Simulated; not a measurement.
# Cm2O4, PBE +U: a self-consistent calculation at fixed positions

Program: an electronic-structure code (development build), plane waves with its own PAW datasets. The cell is a known structure type with other elements put in, at an estimated volume. It was generated, and needn't be a real material.

## Input

Lengths are in Å, energies in eV and positions fractional. Keys for the starting density, mixing and convergence are left out.

```yaml
crystal:
  lattice:
    - [2.66243152, 2.66243152, 0.0]
    - [-2.66243152, 2.66243152, 0.0]
    - [0.0, 0.0, 5.32486304]
  atoms:
    - { symbol: Cm, position: [0.0, 0.0, 0.0], spin: 6.0 }
    - { symbol: Cm, position: [0.5, 0.5, 0.5], spin: 6.0 }
    - { symbol: O, position: [0.5, 0.0, 0.25] }
    - { symbol: O, position: [0.0, 0.5, 0.75] }
    - { symbol: O, position: [0.5, 0.0, 0.75] }
    - { symbol: O, position: [0.0, 0.5, 0.25] }
kpoints:
  mp_grid: { grid: [5, 5, 4], shift: [0.0, 0.0, 0.5] }
magnetization:
  spin_polarized: true
scf:
  occupations: { method: fermi_dirac }
hamiltonian:
  pseudopotentials: { kind: paw }
  xc: pbe
  hubbard:
    projectors: all-electron-ortho-atomic
    sites: [{ species: Cm, l: f, u_eff: 3.47 }]
basis:
  ecutwfc: 420
```

## Result

- Free energy: -34662.9680 eV per cell, -5777.1613 eV per atom (its zero depends on the PAW datasets)
- Energy extrapolated to zero smearing: -34662.9079 eV per cell
- Valence electrons: 60
- k-points at the start of the run: 12
- Spin: collinear
- Total spin moment of the cell: about 12.0 μB

Electrons near each atom are the smooth valence density's integral over a sphere (radii in Å: Cm 1.40, O 0.95). The spheres may overlap, only waves up to 11 Å⁻¹ are summed, and the values aren't ionic charges. The spin moments are the program's own, from other spheres that don't overlap.

| Atom | Electrons | Spin moment, μB |
|---|---|---|
| Cm 1 | 15.57 | 6.00 |
| Cm 2 | 15.57 | 6.00 |
| O 3 | 5.71 | -0.26 |
| O 4 | 5.71 | -0.26 |
| O 5 | 5.71 | -0.26 |
| O 6 | 5.71 | -0.26 |

Long-wave Fourier components of the smooth valence density, as its integral over the cell times exp(-iG·r), in electrons:

| h k l | d, Å | Re | Im |
|---|---|---|---|
| 0 1 1 | 3.074 | 19.6 | 0.00 |
| 0 1 -1 | 3.074 | 19.6 | 0.00 |
| 1 0 1 | 3.074 | 19.6 | 0.00 |
| 1 0 -1 | 3.074 | 19.6 | 0.00 |
| 0 0 2 | 2.662 | 0.09 | 0.00 |
| 1 1 0 | 2.662 | 0.10 | 0.00 |
| 1 -1 0 | 2.662 | 0.10 | 0.00 |
| 0 2 0 | 1.883 | 20.7 | 0.00 |
| 1 1 2 | 1.883 | 20.7 | 0.00 |
| 1 1 -2 | 1.883 | 20.7 | 0.00 |
| 1 -1 2 | 1.883 | 20.7 | 0.00 |
| 1 -1 -2 | 1.883 | 20.7 | 0.00 |
| 2 0 0 | 1.883 | 20.7 | 0.00 |
| 0 1 3 | 1.605 | 6.54 | 0.00 |

This state isn't known to be the ground state. An open f shell has many self-consistent states, and a run often ends in a higher one.
